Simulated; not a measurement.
# BeFH3, HSE06: a self-consistent calculation at fixed positions

Program: an electronic-structure code (development build), plane waves with its own PAW datasets. The system is an isolated atom, molecule or cluster in a periodic box.

## Input

Lengths are in Å, energies in eV and positions fractional. Keys for the starting density, mixing and convergence are left out.

```yaml
crystal:
  lattice:
    - [11.572486, 0.0, 0.0]
    - [0.0, 11.572486, 0.0]
    - [0.0, 0.0, 11.572486]
  atoms:
    - { symbol: Be, position: [0.5, 0.5, 0.5] }
    - { symbol: F, position: [0.572829303, 0.572829303, 0.572829303] }
    - { symbol: H, position: [0.557829073, 0.442170927, 0.442170927] }
    - { symbol: H, position: [0.442170927, 0.557829073, 0.442170927] }
    - { symbol: H, position: [0.442170927, 0.442170927, 0.557829073] }
kpoints:
  mp_grid: { grid: [1, 1, 1], shift: [0, 0, 0] }
magnetization:
  spin_polarized: false
scf:
  occupations: { method: fermi_dirac, width: 0.0493 }
hamiltonian:
  pseudopotentials: { kind: paw }
  xc: hse06
basis:
  ecutwfc: 420
```

## Result

- Free energy: -941.0085 eV per cell, -188.2017 eV per atom (its zero depends on the PAW datasets)
- Valence electrons: 12
- Spin: not polarised

Electrons near each atom are the smooth valence density's integral over a sphere (radii in Å: Be 1.31, F 0.96, H 0.66). The spheres may overlap, only waves up to 11 Å⁻¹ are summed, and the values aren't ionic charges.

| Atom | Electrons |
|---|---|
| Be 1 | 4.56 |
| F 2 | 6.66 |
| H 3 | 0.65 |
| H 4 | 0.65 |
| H 5 | 0.65 |

Long-wave Fourier components of the smooth valence density, as its integral over the cell times exp(-iG·r), in electrons:

| h k l | d, Å | Re | Im |
|---|---|---|---|
| 0 0 1 | 11.572 | -10.7 | 2.78 |
| 0 1 0 | 11.572 | -10.7 | 2.78 |
| 1 0 0 | 11.572 | -10.7 | 2.78 |
| 0 1 1 | 8.183 | 8.32 | -4.85 |
| 0 1 -1 | 8.183 | 10.8 | 0.00 |
| 1 0 1 | 8.183 | 8.32 | -4.85 |
| 1 0 -1 | 8.183 | 10.8 | 0.00 |
| 1 1 0 | 8.183 | 8.32 | -4.85 |
| 1 -1 0 | 8.183 | 10.8 | 0.00 |
| 1 1 1 | 6.681 | -5.27 | 5.66 |
| 1 1 -1 | 6.681 | -9.66 | 2.83 |
| 1 -1 1 | 6.681 | -9.66 | 2.83 |
| 1 -1 -1 | 6.681 | -9.66 | -2.83 |
| 0 0 2 | 5.786 | 7.38 | -4.68 |

This state isn't known to be the ground state.
